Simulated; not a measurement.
# Y2O12Ba4Nb2, r2SCAN: a self-consistent calculation at fixed positions

Program: an electronic-structure code (development build), plane waves with its own PAW datasets. The cell is strained, with displaced atoms. It was generated, and needn't be a real material. It carries a charge of -2 e.

## Input

Lengths are in Å, energies in eV and positions fractional. Keys for the starting density, mixing and convergence are left out.

```yaml
crystal:
  lattice:
    - [-4.243625, 8.609918, 4.215506]
    - [4.171321, -0.041127, 4.225455]
    - [4.149983, 4.268032, -0.019788]
  atoms:
    - { symbol: "Y", position: [0.006411, 0.995577, 0.011635] }
    - { symbol: "Y", position: [0.522599, 0.491333, 0.020098] }
    - { symbol: O, position: [0.366214, 0.657492, 0.221644] }
    - { symbol: O, position: [0.86962, 0.155261, 0.251326] }
    - { symbol: O, position: [0.123423, 0.86618, 0.280741] }
    - { symbol: O, position: [0.64176, 0.38643, 0.250461] }
    - { symbol: O, position: [0.139415, 0.853681, 0.750181] }
    - { symbol: O, position: [0.637246, 0.355362, 0.750742] }
    - { symbol: O, position: [0.363077, 0.642201, 0.700653] }
    - { symbol: O, position: [0.869357, 0.147665, 0.713641] }
    - { symbol: O, position: [0.140185, 0.398021, 0.728909] }
    - { symbol: O, position: [0.643127, 0.924895, 0.718256] }
    - { symbol: O, position: [0.374166, 0.136935, 0.249805] }
    - { symbol: O, position: [0.871035, 0.604928, 0.253934] }
    - { symbol: Ba, position: [0.114555, 0.336595, 0.277032] }
    - { symbol: Ba, position: [0.628909, 0.845848, 0.265447] }
    - { symbol: Ba, position: [0.370875, 0.111837, 0.774571] }
    - { symbol: Ba, position: [0.872738, 0.611954, 0.752317] }
    - { symbol: Nb, position: [0.234454, 0.760492, 0.494456], spin: 1.0 }
    - { symbol: Nb, position: [0.760816, 0.238808, 0.481022], spin: 1.0 }
kpoints:
  mp_grid: { grid: [2, 4, 4], shift: [0.5, 0.0, 0.5] }
magnetization:
  spin_polarized: true
scf:
  occupations: { method: fermi_dirac, width: 0.0156 }
hamiltonian:
  pseudopotentials: { kind: paw }
  xc: r2scan
total_charge: -2
basis:
  ecutwfc: 500
```

## Result

- Free energy: -47535.0131 eV per cell, -2376.7507 eV per atom (its zero depends on the PAW datasets)
- Energy extrapolated to zero smearing: -47535.0098 eV per cell
- Valence electrons: 162
- k-points at the start of the run: 16
- Spin: collinear, with every site's spin moment under 0.01 μB

Electrons near each atom are the smooth valence density's integral over a sphere (radii in Å: Y 1.40, O 0.95, Ba 1.40, Nb 1.40). The spheres may overlap, only waves up to 11 Å⁻¹ are summed, and the values aren't ionic charges.

| Atom | Electrons |
|---|---|
| Y 1 | 9.27 |
| Y 2 | 9.37 |
| O 3 | 5.73 |
| O 4 | 5.92 |
| O 5 | 5.86 |
| O 6 | 5.84 |
| O 7 | 5.82 |
| O 8 | 5.75 |
| O 9 | 5.71 |
| O 10 | 5.77 |
| O 11 | 5.78 |
| O 12 | 5.84 |
| O 13 | 5.72 |
| O 14 | 5.77 |
| Ba 15 | 7.42 |
| Ba 16 | 7.39 |
| Ba 17 | 7.39 |
| Ba 18 | 7.42 |
| Nb 19 | 12.35 |
| Nb 20 | 12.84 |

Long-wave Fourier components of the smooth valence density, as the integral over the cell of the density times exp(-iG·r), in electrons:

| h k l | d, Å | Re | Im |
|---|---|---|---|
| 1 0 0 | 9.818 | 3.32 | 1.79 |
| 1 0 1 | 5.152 | -1.63 | 0.30 |
| 0 1 0 | 5.115 | 0.64 | -1.58 |
| 0 1 1 | 5.032 | -2.05 | 0.62 |
| 1 -1 0 | 4.916 | -10.8 | -2.84 |
| 2 0 0 | 4.909 | -11.3 | -2.77 |
| 0 0 1 | 4.883 | -9.14 | -3.31 |
| 1 1 1 | 4.853 | -11.9 | -3.89 |
| 2 0 1 | 4.296 | 31.5 | -2.75 |
| 1 1 0 | 4.233 | 32.5 | -3.56 |
| 1 -1 -1 | 4.178 | 31.5 | -1.39 |
| 2 -1 0 | 3.914 | -3.38 | 0.97 |
| 2 1 1 | 3.888 | -1.01 | 0.20 |
| 1 0 -1 | 3.865 | -4.81 | 0.46 |

This state isn't known to be the ground state.
